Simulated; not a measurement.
# Tl2Se4Al2, PBE: a self-consistent calculation at fixed positions

Program: an electronic-structure code (development build), plane waves with its own PAW datasets. The cell is a slab in vacuum. It was generated, and needn't be a real material.

## Input

Lengths are in Å, energies in eV and positions fractional. Keys for the starting density, mixing and convergence are left out.

```yaml
crystal:
  lattice:
    - [6.315545, 0.0, 0.0]
    - [-3.50841, -5.677669, 0.0]
    - [0.0, 0.0, 22.15056919]
  atoms:
    - { symbol: Tl, position: [0.616925, 0.918401, 0.61626268] }
    - { symbol: Tl, position: [0.090889, 0.916059, 0.60965557] }
    - { symbol: Se, position: [0.829943, 0.81162, 0.48031336] }
    - { symbol: Se, position: [0.217898, 0.510423, 0.38373732] }
    - { symbol: Se, position: [0.501405, 0.151543, 0.46817342] }
    - { symbol: Se, position: [0.087497, 0.471344, 0.56046964] }
    - { symbol: Al, position: [0.897471, 0.449071, 0.47065475] }
    - { symbol: Al, position: [0.455786, 0.46606, 0.47664904] }
kpoints:
  mp_grid: { grid: [4, 3, 1], shift: [0.0, 0.0, 0.0] }
magnetization:
  spin_polarized: false
scf:
  occupations: { method: fermi_dirac }
  lower_state_search: "off"
hamiltonian:
  pseudopotentials: { kind: paw }
  xc: pbe
efield:
  axis: 3
  dipole_correction: true
  amplitude: -0.231
basis:
  ecutwfc: 420
```

## Result

- Free energy: -45842.4111 eV per cell, -5730.3014 eV per atom (its zero depends on the PAW datasets)
- Energy extrapolated to zero smearing: -45842.3594 eV per cell
- Valence electrons: 96
- k-points at the start of the run: 7
- Spin: not polarised

Electrons near each atom are the smooth valence density's integral over a sphere (radii in Å: Tl 1.40, Se 1.40, Al 1.40). The spheres may overlap, only waves up to 11 Å⁻¹ are summed, and the values aren't ionic charges.

| Atom | Electrons |
|---|---|
| Tl 1 | 11.15 |
| Tl 2 | 11.18 |
| Se 3 | 15.02 |
| Se 4 | 14.78 |
| Se 5 | 15.17 |
| Se 6 | 15.03 |
| Al 7 | 2.30 |
| Al 8 | 2.20 |

Long-wave Fourier components of the smooth valence density, as its integral over the cell times exp(-iG·r), in electrons:

| h k l | d, Å | Re | Im |
|---|---|---|---|
| 0 0 1 | 22.151 | -83.0 | 5.86 |
| 0 0 2 | 11.075 | 50.9 | -7.99 |
| 0 0 3 | 7.383 | -15.5 | 4.99 |
| 0 1 0 | 5.678 | 0.36 | 9.49 |
| 1 -1 0 | 5.661 | -7.10 | 10.2 |
| 0 0 4 | 5.538 | -8.01 | 1.67 |
| 0 1 1 | 5.500 | -6.37 | 7.26 |
| 0 1 -1 | 5.500 | 5.67 | -21.3 |
| 1 -1 1 | 5.485 | 7.86 | -6.52 |
| 1 -1 -1 | 5.485 | 3.18 | -5.15 |
| 1 0 0 | 5.373 | 8.31 | -6.78 |
| 1 0 1 | 5.221 | -12.7 | 8.25 |
| 1 0 -1 | 5.221 | -1.09 | -1.60 |
| 0 1 2 | 5.053 | 9.49 | -17.0 |

This state isn't known to be the ground state.
